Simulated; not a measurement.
# Lu2Si2Au2, PBE: a self-consistent calculation at fixed positions

Program: an electronic-structure code (development build), plane waves with its own PAW datasets. The cell matches entry 1510227 of the Crystallography Open Database, at 0.989 times its volume per atom.

## Input

Lengths are in Å, energies in eV and positions fractional. Keys for the starting density, mixing and convergence are left out.

```yaml
crystal:
  lattice:
    - [2.125403, 3.681305, 0.0]
    - [-2.125403, 3.681305, 0.0]
    - [0.0, 0.0, 7.123859]
  atoms:
    - { symbol: Lu, position: [0.0, 0.0, 0.0] }
    - { symbol: Lu, position: [0.0, 0.0, 0.5] }
    - { symbol: Si, position: [0.3333, 0.3334, 0.295] }
    - { symbol: Si, position: [0.3334, 0.3333, 0.705] }
    - { symbol: Au, position: [0.6667, 0.6666, 0.222] }
    - { symbol: Au, position: [0.6666, 0.6667, 0.778] }
kpoints:
  mp_grid: { grid: [5, 5, 3], shift: [0.0, 0.0, 0.5] }
magnetization:
  spin_polarized: false
scf:
  occupations: { method: fermi_dirac }
  lower_state_search: "off"
hamiltonian:
  pseudopotentials: { kind: paw }
  xc: pbe
basis:
  ecutwfc: 420
```

## Result

- Free energy: -57039.6268 eV per cell, -9506.6045 eV per atom (its zero depends on the PAW datasets)
- Energy extrapolated to zero smearing: -57039.6073 eV per cell
- Valence electrons: 96
- k-points at the start of the run: 24
- Spin: not polarised

Electrons near each atom are the smooth valence density's integral over a sphere (radii in Å: Lu 1.40, Si 1.40, Au 1.40). The spheres may overlap, only waves up to 11 Å⁻¹ are summed, and the values aren't ionic charges.

| Atom | Electrons |
|---|---|
| Lu 1 | 22.92 |
| Lu 2 | 23.01 |
| Si 3 | 3.56 |
| Si 4 | 3.56 |
| Au 5 | 18.13 |
| Au 6 | 18.13 |

Long-wave Fourier components of the smooth valence density, as the integral over the cell of the density times exp(-iG·r), in electrons:

| h k l | d, Å | Re | Im |
|---|---|---|---|
| 0 0 1 | 7.124 | 4.25 | 0.00 |
| 0 1 0 | 3.681 | 22.8 | 20.7 |
| 1 0 0 | 3.681 | 22.8 | 20.7 |
| 1 1 0 | 3.681 | 22.8 | -20.7 |
| 0 0 2 | 3.562 | 9.88 | 0.00 |
| 0 1 1 | 3.270 | -1.83 | 4.51 |
| 0 1 -1 | 3.270 | -1.82 | 4.50 |
| 1 0 1 | 3.270 | -1.82 | 4.50 |
| 1 0 -1 | 3.270 | -1.83 | 4.51 |
| 1 1 1 | 3.270 | -1.82 | -4.51 |
| 1 1 -1 | 3.270 | -1.82 | -4.51 |
| 0 1 2 | 2.560 | 40.7 | -15.2 |
| 0 1 -2 | 2.560 | 40.7 | -15.2 |
| 1 0 2 | 2.560 | 40.7 | -15.2 |

This state isn't known to be the ground state.
